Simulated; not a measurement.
# O, a composed functional: a self-consistent calculation at fixed positions

Program: an electronic-structure code (development build), plane waves with its own PAW datasets. The system is an isolated atom, molecule or cluster in a periodic box.

## Input

Lengths are in Å, energies in eV and positions fractional. Keys for the starting density, mixing and convergence are left out.

```yaml
crystal:
  lattice:
    - [11.94976, 0.0, 0.0]
    - [0.0, 8.90693, 0.0]
    - [0.0, 0.0, 11.400334]
  atoms:
    - { symbol: O, position: [0.116582, 0.541548, 0.141203] }
kpoints:
  mp_grid: { grid: [1, 1, 1], shift: [0.0, 0.0, 0.0] }
magnetization:
  spin_polarized: false
scf:
  occupations: { method: fermi_dirac, width: 0.0167 }
  lower_state_search: "off"
hamiltonian:
  pseudopotentials: { kind: paw }
  xc: { exchange: r2scan, correlation: pbe }
basis:
  ecutwfc: 500
```

## Result

- Free energy: -560.0790 eV per cell, -560.0790 eV per atom (its zero depends on the PAW datasets)
- Energy extrapolated to zero smearing: -560.0471 eV per cell
- Valence electrons: 6
- k-points at the start of the run: 1
- Spin: not polarised

Electrons near each atom are the smooth valence density's integral over a sphere (radii in Å: O 0.95). The spheres may overlap, only waves up to 11 Å⁻¹ are summed, and the values aren't ionic charges.

| Atom | Electrons |
|---|---|
| O 1 | 5.03 |

Long-wave Fourier components of the smooth valence density, as its integral over the cell times exp(-iG·r), in electrons:

| h k l | d, Å | Re | Im |
|---|---|---|---|
| 1 0 0 | 11.950 | 4.35 | -3.92 |
| 0 0 1 | 11.400 | 3.69 | -4.53 |
| 0 1 0 | 8.907 | -5.55 | 1.48 |
| 1 0 1 | 8.249 | -0.28 | -5.70 |
| 1 0 -1 | 8.249 | 5.63 | 0.88 |
| 1 1 0 | 7.141 | -3.06 | 4.70 |
| 1 -1 0 | 7.141 | -4.99 | 2.55 |
| 0 1 1 | 7.019 | -2.29 | 5.10 |
| 0 1 -1 | 7.019 | -4.53 | -3.28 |
| 1 1 1 | 6.052 | 1.67 | 5.20 |
| 1 1 -1 | 6.052 | -5.43 | 0.58 |
| 1 -1 1 | 6.052 | -1.15 | 5.34 |
| 1 -1 -1 | 6.052 | -5.00 | -2.21 |
| 2 0 0 | 5.975 | 0.57 | -5.42 |

This state isn't known to be the ground state.
